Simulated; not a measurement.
# Ga2Pd2Mn2, PBE: a self-consistent calculation at fixed positions

Program: an electronic-structure code (development build), plane waves with its own PAW datasets. The cell is a known structure type with other elements put in, then strained and with its atoms displaced. It was generated, and needn't be a real material.

## Input

Lengths are in Å, energies in eV and positions fractional. Keys for the starting density, mixing and convergence are left out.

```yaml
crystal:
  lattice:
    - [4.296746, -0.009699, 0.008739]
    - [-2.156773, 3.801132, 0.016232]
    - [0.011259, 0.030648, 5.512458]
  atoms:
    - { symbol: Ga, position: [0.302756, 0.681696, 0.763249] }
    - { symbol: Ga, position: [0.674559, 0.359862, 0.248724] }
    - { symbol: Pd, position: [0.275278, 0.671372, 0.233426] }
    - { symbol: Pd, position: [0.662713, 0.363688, 0.850219] }
    - { symbol: Mn, position: [0.050282, 0.01218, 0.023544] }
    - { symbol: Mn, position: [0.993051, 0.02377, 0.485269] }
kpoints:
  mp_grid: { grid: [5, 5, 3], shift: [0.0, 0.0, 0.5] }
magnetization:
  spin_polarized: false
scf:
  occupations: { method: fermi_dirac }
  lower_state_search: "off"
hamiltonian:
  pseudopotentials: { kind: paw }
  xc: pbe
basis:
  ecutwfc: 420
```

## Result

- Free energy: -29307.5688 eV per cell, -4884.5948 eV per atom (its zero depends on the PAW datasets)
- Energy extrapolated to zero smearing: -29307.3668 eV per cell
- Valence electrons: 92
- k-points at the start of the run: 38
- Spin: not polarised

Electrons near each atom are the smooth valence density's integral over a sphere (radii in Å: Ga 1.40, Pd 1.40, Mn 1.40). The spheres may overlap, only waves up to 11 Å⁻¹ are summed, and the values aren't ionic charges.

| Atom | Electrons |
|---|---|
| Ga 1 | 12.21 |
| Ga 2 | 12.68 |
| Pd 3 | 17.58 |
| Pd 4 | 17.66 |
| Mn 5 | 14.63 |
| Mn 6 | 14.16 |

Long-wave Fourier components of the smooth valence density, as its integral over the cell times exp(-iG·r), in electrons:

| h k l | d, Å | Re | Im |
|---|---|---|---|
| 0 0 1 | 5.512 | 11.8 | -6.17 |
| 0 1 0 | 3.796 | -2.66 | 0.44 |
| 1 -1 0 | 3.747 | -3.26 | -7.57 |
| 1 0 0 | 3.732 | 5.78 | -5.52 |
| 0 1 1 | 3.143 | -3.56 | -4.06 |
| 0 1 -1 | 3.111 | -7.54 | -1.64 |
| 1 0 1 | 3.103 | -8.22 | -4.05 |
| 1 -1 -1 | 3.101 | -5.26 | -11.0 |
| 1 -1 1 | 3.096 | -2.49 | -9.03 |
| 1 0 -1 | 3.078 | -1.26 | 4.83 |
| 0 0 2 | 2.756 | -12.1 | 8.34 |
| 0 1 2 | 2.242 | 36.2 | -14.1 |
| 1 0 2 | 2.227 | 15.8 | -0.81 |
| 1 -1 -2 | 2.222 | 24.4 | 1.57 |

This state isn't known to be the ground state.
